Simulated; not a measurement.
# Li15La5Bi10, r2SCAN: a self-consistent calculation at fixed positions

Program: an electronic-structure code (development build), plane waves with its own PAW datasets. The cell is a slab in vacuum. It was generated, and needn't be a real material.

## Input

Lengths are in Å, energies in eV and positions fractional. Keys for the starting density, mixing and convergence are left out.

```yaml
crystal:
  lattice:
    - [4.74182, 0.0, 0.0]
    - [-0.039191, -7.560841, 0.0]
    - [0.0, 0.0, 27.822488]
  atoms:
    - { symbol: Li, position: [0.619859, 0.66263, 0.034137] }
    - { symbol: Li, position: [0.127107, 0.628049, 0.165473] }
    - { symbol: Li, position: [0.612738, 0.62917, 0.308928] }
    - { symbol: Li, position: [0.107702, 0.622749, 0.466536] }
    - { symbol: Li, position: [0.599443, 0.574231, 0.609868] }
    - { symbol: Li, position: [0.095062, 0.353506, 0.061571] }
    - { symbol: Li, position: [0.571206, 0.316166, 0.223041] }
    - { symbol: Li, position: [0.099569, 0.298436, 0.364763] }
    - { symbol: Li, position: [0.628295, 0.343997, 0.508632] }
    - { symbol: Li, position: [0.079473, 0.321885, 0.657146] }
    - { symbol: Li, position: [0.544157, 0.496429, 0.115402] }
    - { symbol: Li, position: [0.114646, 0.440633, 0.27447] }
    - { symbol: Li, position: [0.617436, 0.489263, 0.419542] }
    - { symbol: Li, position: [0.147227, 0.464817, 0.567572] }
    - { symbol: Li, position: [0.621559, 0.474673, 0.711214] }
    - { symbol: La, position: [0.613916, 0.031103, 0.132831] }
    - { symbol: La, position: [0.108292, 0.956644, 0.264887] }
    - { symbol: La, position: [0.604199, 0.963079, 0.428424] }
    - { symbol: La, position: [0.199377, 0.953195, 0.565675] }
    - { symbol: La, position: [0.698679, 0.940142, 0.706234] }
    - { symbol: Bi, position: [0.565236, 0.234787, 0.015618] }
    - { symbol: Bi, position: [0.09624, 0.252173, 0.195181] }
    - { symbol: Bi, position: [0.62526, 0.225516, 0.334298] }
    - { symbol: Bi, position: [0.137128, 0.195762, 0.472404] }
    - { symbol: Bi, position: [0.681232, 0.200418, 0.607993] }
    - { symbol: Bi, position: [0.101039, 0.744524, 0.083199] }
    - { symbol: Bi, position: [0.625127, 0.728298, 0.214926] }
    - { symbol: Bi, position: [0.185738, 0.693666, 0.372277] }
    - { symbol: Bi, position: [0.599987, 0.705017, 0.511564] }
    - { symbol: Bi, position: [0.137463, 0.717749, 0.667394] }
kpoints:
  mp_grid: { grid: [4, 3, 1], shift: [0.0, 0.5, 0.0] }
magnetization:
  spin_polarized: false
scf:
  occupations: { method: fermi_dirac }
  lower_state_search: "off"
hamiltonian:
  pseudopotentials: { kind: paw }
  xc: r2scan
basis:
  ecutwfc: 500
```

## Result

- Free energy: -158527.6917 eV per cell, -5284.2564 eV per atom (its zero depends on the PAW datasets)
- Energy extrapolated to zero smearing: -158527.5161 eV per cell
- Valence electrons: 250
- k-points at the start of the run: 7
- Spin: not polarised

Electrons near each atom are the smooth valence density's integral over a sphere (radii in Å: Li 1.40, La 1.40, Bi 1.40). The spheres may overlap, only waves up to 11 Å⁻¹ are summed, and the values aren't ionic charges.

| Atom | Electrons |
|---|---|
| Li 1 | 2.50 |
| Li 2 | 2.87 |
| Li 3 | 2.66 |
| Li 4 | 2.76 |
| Li 5 | 2.65 |
| Li 6 | 2.57 |
| Li 7 | 2.89 |
| Li 8 | 2.85 |
| Li 9 | 2.75 |
| Li 10 | 2.70 |
| Li 11 | 2.50 |
| Li 12 | 2.58 |
| Li 13 | 2.54 |
| Li 14 | 2.48 |
| Li 15 | 2.34 |
| La 16 | 8.10 |
| La 17 | 8.17 |
| La 18 | 8.21 |
| La 19 | 8.20 |
| La 20 | 8.19 |
| Bi 21 | 12.80 |
| Bi 22 | 13.18 |
| Bi 23 | 13.03 |
| Bi 24 | 13.08 |
| Bi 25 | 13.06 |
| Bi 26 | 13.01 |
| Bi 27 | 13.08 |
| Bi 28 | 13.02 |
| Bi 29 | 13.15 |
| Bi 30 | 13.07 |

Long-wave Fourier components of the smooth valence density, as its integral over the cell times exp(-iG·r), in electrons:

| h k l | d, Å | Re | Im |
|---|---|---|---|
| 0 0 1 | 27.823 | -56.1 | -59.6 |
| 0 0 2 | 13.911 | 8.41 | -50.4 |
| 0 0 3 | 9.274 | 12.2 | -6.64 |
| 0 1 0 | 7.561 | 13.4 | 3.58 |
| 0 1 1 | 7.296 | -11.1 | -4.49 |
| 0 1 -1 | 7.296 | -1.11 | -6.25 |
| 0 0 4 | 6.956 | 1.36 | 9.62 |
| 0 1 2 | 6.643 | 7.86 | -14.7 |
| 0 1 -2 | 6.643 | -10.4 | -4.87 |
| 0 1 3 | 5.860 | 11.0 | -4.60 |
| 0 1 -3 | 5.860 | -19.2 | -7.07 |
| 0 0 5 | 5.564 | 2.05 | -16.9 |
| 0 1 4 | 5.119 | -3.81 | -2.53 |
| 0 1 -4 | 5.119 | 8.08 | -9.41 |

This state isn't known to be the ground state.
